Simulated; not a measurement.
# Br2O6Mn2, BLYP: a self-consistent calculation at fixed positions

Program: an electronic-structure code (development build), plane waves with its own PAW datasets. The cell is a known structure type with other elements put in, then strained and with its atoms displaced. It was generated, and needn't be a real material.

## Input

Lengths are in Å, energies in eV and positions fractional. Keys for the starting density, mixing and convergence are left out.

```yaml
crystal:
  lattice:
    - [5.568264, 0.073798, -0.011993]
    - [-2.72022, 4.752881, -0.033526]
    - [-0.010123, -0.03852, 4.542369]
  atoms:
    - { symbol: Br, position: [0.291582, 0.652614, 0.741322] }
    - { symbol: Br, position: [0.676915, 0.358705, 0.27562] }
    - { symbol: O, position: [0.175102, 0.298042, 0.260099] }
    - { symbol: O, position: [0.854591, 0.168912, 0.697727] }
    - { symbol: O, position: [0.705513, 0.872585, 0.235937] }
    - { symbol: O, position: [0.861916, 0.661678, 0.751577] }
    - { symbol: O, position: [0.174334, 0.840652, 0.23151] }
    - { symbol: O, position: [0.305258, 0.139294, 0.763922] }
    - { symbol: Mn, position: [0.974237, 0.021264, 0.995228] }
    - { symbol: Mn, position: [0.009823, 0.975246, 0.517434] }
kpoints:
  mp_grid: { grid: [4, 4, 4], shift: [0.5, 0.0, 0.5] }
magnetization:
  spin_polarized: false
scf:
  occupations: { method: fermi_dirac }
  lower_state_search: "off"
hamiltonian:
  pseudopotentials: { kind: paw }
  xc: blyp
basis:
  ecutwfc: 420
```

## Result

- Free energy: -16805.5356 eV per cell, -1680.5536 eV per atom (its zero depends on the PAW datasets)
- Energy extrapolated to zero smearing: -16805.3741 eV per cell
- Valence electrons: 80
- k-points at the start of the run: 32
- Spin: not polarised

Electrons near each atom are the smooth valence density's integral over a sphere (radii in Å: Br 1.40, O 0.95, Mn 1.40). The spheres may overlap, only waves up to 11 Å⁻¹ are summed, and the values aren't ionic charges.

| Atom | Electrons |
|---|---|
| Br 1 | 5.75 |
| Br 2 | 5.73 |
| O 3 | 5.55 |
| O 4 | 5.56 |
| O 5 | 5.60 |
| O 6 | 5.50 |
| O 7 | 5.45 |
| O 8 | 5.55 |
| Mn 9 | 16.41 |
| Mn 10 | 16.40 |

Long-wave Fourier components of the smooth valence density, as its integral over the cell times exp(-iG·r), in electrons:

| h k l | d, Å | Re | Im |
|---|---|---|---|
| 1 0 0 | 4.869 | 29.8 | -0.23 |
| 0 1 0 | 4.788 | 27.2 | -0.54 |
| 1 -1 0 | 4.758 | 25.1 | -0.78 |
| 0 0 1 | 4.542 | -1.35 | 1.50 |
| 1 0 -1 | 3.341 | -0.39 | -2.50 |
| 0 1 -1 | 3.323 | -0.34 | -0.83 |
| 1 0 1 | 3.301 | -1.29 | 4.03 |
| 1 -1 1 | 3.293 | 3.14 | 3.20 |
| 1 -1 -1 | 3.277 | -1.80 | 4.22 |
| 0 1 1 | 3.268 | 1.71 | -0.76 |
| 1 1 0 | 2.801 | 16.7 | 0.93 |
| 2 -1 0 | 2.783 | 14.3 | 1.30 |
| 1 -2 0 | 2.738 | 14.6 | 4.80 |
| 2 0 0 | 2.435 | 2.89 | 2.89 |

This state isn't known to be the ground state.
